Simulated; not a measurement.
# RbScO2, a composed functional: a self-consistent calculation at fixed positions

Program: an electronic-structure code (development build), plane waves with its own PAW datasets. The cell is a known structure type with other elements put in, at an estimated volume. It was generated, and needn't be a real material.

## Input

Lengths are in Å, energies in eV and positions fractional. Keys for the starting density, mixing and convergence are left out.

```yaml
crystal:
  lattice:
    - [1.747287, 3.026389, 0.0]
    - [-1.747287, 3.026389, 0.0]
    - [0.0, -2.017589, 6.890785]
  atoms:
    - { symbol: Rb, position: [0.0, 0.0, 0.0] }
    - { symbol: Sc, position: [0.5, 0.5, 0.5] }
    - { symbol: O, position: [0.22811, 0.22811, 0.68433] }
    - { symbol: O, position: [0.77189, 0.77189, 0.31567] }
kpoints:
  mp_grid: { grid: [6, 6, 3], shift: [0.0, 0.0, 0.0] }
magnetization:
  spin_polarized: false
scf:
  occupations: { method: fermi_dirac }
  lower_state_search: "off"
hamiltonian:
  pseudopotentials: { kind: paw }
  xc: { exchange: r2scan, correlation: pbe }
basis:
  ecutwfc: 500
```

## Result

- Free energy: -6560.6033 eV per cell, -1640.1508 eV per atom (its zero depends on the PAW datasets)
- Energy extrapolated to zero smearing: -6560.6033 eV per cell
- Valence electrons: 32
- k-points at the start of the run: 34
- Spin: not polarised

Electrons near each atom are the smooth valence density's integral over a sphere (radii in Å: Rb 1.40, Sc 1.40, O 0.95). The spheres may overlap, only waves up to 11 Å⁻¹ are summed, and the values aren't ionic charges.

| Atom | Electrons |
|---|---|
| Rb 1 | 7.50 |
| Sc 2 | 9.20 |
| O 3 | 5.60 |
| O 4 | 5.60 |

Long-wave Fourier components of the smooth valence density, as the integral over the cell of the density times exp(-iG·r), in electrons:

| h k l | d, Å | Re | Im |
|---|---|---|---|
| 0 0 1 | 6.891 | -6.72 | 0.00 |
| 0 0 2 | 3.445 | 4.90 | 0.00 |
| 1 1 -1 | 2.994 | -0.70 | 0.00 |
| 0 1 0 | 2.994 | -0.70 | 0.00 |
| 1 0 0 | 2.994 | -0.70 | 0.00 |
| 1 1 0 | 2.905 | 1.38 | 0.00 |
| 0 1 -1 | 2.905 | 1.38 | 0.00 |
| 1 0 -1 | 2.905 | 1.38 | 0.00 |
| 1 0 1 | 2.612 | 15.9 | 0.00 |
| 1 1 -2 | 2.612 | 15.9 | 0.00 |
| 0 1 1 | 2.612 | 15.9 | 0.00 |
| 0 1 -2 | 2.442 | 2.73 | 0.00 |
| 1 0 -2 | 2.442 | 2.73 | 0.00 |
| 1 1 1 | 2.442 | 2.73 | 0.00 |

This state isn't known to be the ground state.
